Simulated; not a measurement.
# YbS2Rb, PBE: a self-consistent calculation at fixed positions

Program: an electronic-structure code (development build), plane waves with its own PAW datasets. The cell is strained, with displaced atoms. It was generated, and needn't be a real material.

## Input

Lengths are in Å, energies in eV and positions fractional. Keys for the starting density, mixing and convergence are left out.

```yaml
crystal:
  lattice:
    - [2.022144, 3.49562, 0.024777]
    - [-2.052814, 3.513328, -0.007525]
    - [0.071513, -2.317418, 7.75314]
  atoms:
    - { symbol: Yb, position: [0.506329, 0.517632, 0.491486] }
    - { symbol: S, position: [0.168654, 0.266327, 0.721033] }
    - { symbol: S, position: [0.817395, 0.708024, 0.31057] }
    - { symbol: Rb, position: [0.023696, 0.012623, 0.001036] }
kpoints:
  mp_grid: { grid: [5, 5, 3], shift: [0.5, 0.0, 0.0] }
magnetization:
  spin_polarized: false
scf:
  occupations: { method: fermi_dirac }
  lower_state_search: "off"
hamiltonian:
  pseudopotentials: { kind: paw }
  xc: pbe
basis:
  ecutwfc: 420
```

## Result

- Free energy: -18872.3817 eV per cell, -4718.0954 eV per atom (its zero depends on the PAW datasets)
- Energy extrapolated to zero smearing: -18872.2664 eV per cell
- Valence electrons: 45
- k-points at the start of the run: 38
- Spin: not polarised

Electrons near each atom are the smooth valence density's integral over a sphere (radii in Å: Yb 1.40, S 1.32, Rb 1.40). The spheres may overlap, only waves up to 11 Å⁻¹ are summed, and the values aren't ionic charges.

| Atom | Electrons |
|---|---|
| Yb 1 | 21.94 |
| S 2 | 5.26 |
| S 3 | 5.38 |
| Rb 4 | 7.50 |

Long-wave Fourier components of the smooth valence density, as the integral over the cell of the density times exp(-iG·r), in electrons:

| h k l | d, Å | Re | Im |
|---|---|---|---|
| 0 0 1 | 7.758 | -17.5 | -0.92 |
| 0 0 2 | 3.879 | 17.5 | 3.20 |
| 0 1 0 | 3.490 | -13.9 | 1.50 |
| 1 0 0 | 3.478 | -9.68 | 0.13 |
| 1 1 -1 | 3.463 | -12.5 | 2.48 |
| 0 1 -1 | 3.394 | 16.4 | -4.27 |
| 1 1 0 | 3.360 | 15.8 | -4.47 |
| 1 0 -1 | 3.345 | 15.8 | -3.19 |
| 1 0 1 | 3.027 | 24.6 | -0.69 |
| 0 1 1 | 3.007 | 25.9 | -1.41 |
| 1 1 -2 | 2.995 | 24.8 | -3.38 |
| 0 1 -2 | 2.831 | -8.46 | 4.09 |
| 1 1 1 | 2.806 | -9.43 | 0.73 |
| 1 0 -2 | 2.781 | -11.3 | 1.89 |

This state isn't known to be the ground state.
